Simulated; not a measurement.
# CsHgF3, a composed functional: a self-consistent calculation at fixed positions

Program: an electronic-structure code (development build), plane waves with its own PAW datasets. The cell is strained, with displaced atoms. It was generated, and needn't be a real material.

## Input

Lengths are in Å, energies in eV and positions fractional. Keys for the starting density, mixing and convergence are left out.

```yaml
crystal:
  lattice:
    - [4.539909, 0.212323, -0.075733]
    - [0.212323, 4.504016, -0.035903]
    - [-0.075733, -0.035903, 4.372458]
  atoms:
    - { symbol: Cs, position: [0.04846, 0.006953, 0.029161] }
    - { symbol: Hg, position: [0.468377, 0.450724, 0.535349] }
    - { symbol: F, position: [0.975643, 0.519385, 0.513197] }
    - { symbol: F, position: [0.483203, 0.98469, 0.513035] }
    - { symbol: F, position: [0.49878, 0.470463, 0.997389] }
kpoints:
  mp_grid: { grid: [2, 3, 3], shift: [0, 0, 0] }
magnetization:
  spin_polarized: false
scf:
  occupations: { method: fermi_dirac }
hamiltonian:
  pseudopotentials: { kind: paw }
  xc:
    exchange: hjs_pbesol
    correlation: pbesol
    exx: { coeff: 0.259, omega: 0.182 }
basis:
  ecutwfc: 420
```

## Result

The hybrid ran on the mesh above. Its free energy and density were then corrected to a 4×4×4 mesh, by adding the change that a PBEsol run showed between the two meshes.

- Free energy: -21734.0396 eV per cell, -4346.8079 eV per atom (its zero depends on the PAW datasets)
- Valence electrons: 50
- k-points at the start of the run: 10
- Spin: not polarised

Electrons near each atom are the smooth valence density's integral over a sphere (radii in Å: Cs 1.40, Hg 1.40, F 0.96). The spheres may overlap, only waves up to 11 Å⁻¹ are summed, and the values aren't ionic charges.

| Atom | Electrons |
|---|---|
| Cs 1 | 6.70 |
| Hg 2 | 18.59 |
| F 3 | 6.71 |
| F 4 | 6.73 |
| F 5 | 6.75 |

Long-wave Fourier components of the smooth valence density, as the integral over the cell of the density times exp(-iG·r), in electrons:

| h k l | d, Å | Re | Im |
|---|---|---|---|
| 1 0 0 | 4.523 | -16.8 | -4.46 |
| 0 1 0 | 4.489 | -16.0 | -4.81 |
| 0 0 1 | 4.370 | -16.5 | 3.64 |
| 1 1 0 | 3.346 | 9.38 | 5.09 |
| 1 0 -1 | 3.196 | 9.65 | 4.71 |
| 0 1 -1 | 3.153 | 8.96 | 4.83 |
| 0 1 1 | 3.110 | 10.3 | -1.95 |
| 1 0 1 | 3.092 | 9.98 | -2.17 |
| 1 -1 0 | 3.047 | 10.1 | -4.74 |
| 1 1 -1 | 2.702 | 9.09 | -5.04 |
| 1 1 1 | 2.613 | 6.32 | -2.81 |
| 1 -1 -1 | 2.515 | 5.70 | -0.09 |
| 1 -1 1 | 2.485 | 6.23 | 2.43 |
| 2 0 0 | 2.261 | 22.9 | 5.33 |

This state isn't known to be the ground state.
